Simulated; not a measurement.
# Ho2O2Cl2, HSE06: a self-consistent calculation at fixed positions

Program: an electronic-structure code (development build), plane waves with its own PAW datasets. The cell matches entry 9009168 of the Crystallography Open Database, at 1.040 times its volume per atom.

## Input

Lengths are in Å, energies in eV and positions fractional. Keys for the starting density, mixing and convergence are left out.

```yaml
crystal:
  lattice:
    - [3.943688, 0.0, 0.0]
    - [0.0, 3.943688, 0.0]
    - [0.0, 0.0, 6.68796]
  atoms:
    - { symbol: Ho, position: [0.0, 0.5, 0.17], spin: 4.0 }
    - { symbol: Ho, position: [0.5, 0.0, 0.83], spin: -4.0 }
    - { symbol: O, position: [0.0, 0.0, 0.0], spin: 0.0 }
    - { symbol: O, position: [0.5, 0.5, 0.0], spin: 0.0 }
    - { symbol: Cl, position: [0.0, 0.5, 0.63], spin: 0.0 }
    - { symbol: Cl, position: [0.5, 0.0, 0.37], spin: 0.0 }
kpoints:
  mp_grid: { grid: [5, 5, 3], shift: [0, 0, 0] }
magnetization:
  spin_polarized: true
scf:
  occupations: { method: fermi_dirac }
hamiltonian:
  pseudopotentials: { kind: paw }
  xc: hse06
basis:
  ecutwfc: 420
```

## Result

- Free energy: -25948.4422 eV per cell, -4324.7404 eV per atom (its zero depends on the PAW datasets)
- Energy extrapolated to zero smearing: -25948.4422 eV per cell
- Valence electrons: 68
- k-points at the start of the run: 12
- Spin: collinear
- Total spin moment of the cell: about 0.0 μB

Electrons near each atom are the smooth valence density's integral over a sphere (radii in Å: Ho 1.40, O 0.95, Cl 1.28). The spheres may overlap, only waves up to 11 Å⁻¹ are summed, and the values aren't ionic charges. The spin moments are the program's own, from other spheres that don't overlap.

| Atom | Electrons | Spin moment, μB |
|---|---|---|
| Ho 1 | 18.74 | 3.96 |
| Ho 2 | 18.74 | -3.96 |
| O 3 | 5.78 | 0.00 |
| O 4 | 5.78 | 0.00 |
| Cl 5 | 6.28 | 0.00 |
| Cl 6 | 6.28 | 0.00 |

Long-wave Fourier components of the smooth valence density, as its integral over the cell times exp(-iG·r), in electrons:

| h k l | d, Å | Re | Im |
|---|---|---|---|
| 0 0 1 | 6.688 | 21.1 | 0.00 |
| 0 1 1 | 3.397 | 0.00 | 19.3 |
| 0 1 -1 | 3.397 | 0.00 | -19.3 |
| 1 0 1 | 3.397 | 0.00 | -19.3 |
| 1 0 -1 | 3.397 | 0.00 | 19.3 |
| 0 0 2 | 3.344 | -5.97 | 0.00 |
| 1 1 0 | 2.789 | -23.0 | 0.00 |
| 1 -1 0 | 2.789 | -23.0 | 0.00 |
| 1 1 1 | 2.574 | 0.46 | 0.00 |
| 1 1 -1 | 2.574 | 0.46 | 0.00 |
| 1 -1 1 | 2.574 | 0.46 | 0.00 |
| 1 -1 -1 | 2.574 | 0.46 | 0.00 |
| 0 1 2 | 2.550 | 0.00 | 25.5 |
| 0 1 -2 | 2.550 | 0.00 | -25.5 |

This state isn't known to be the ground state. A hybrid can settle in a wrong state on a partly filled d or f shell, so these values are doubtful.
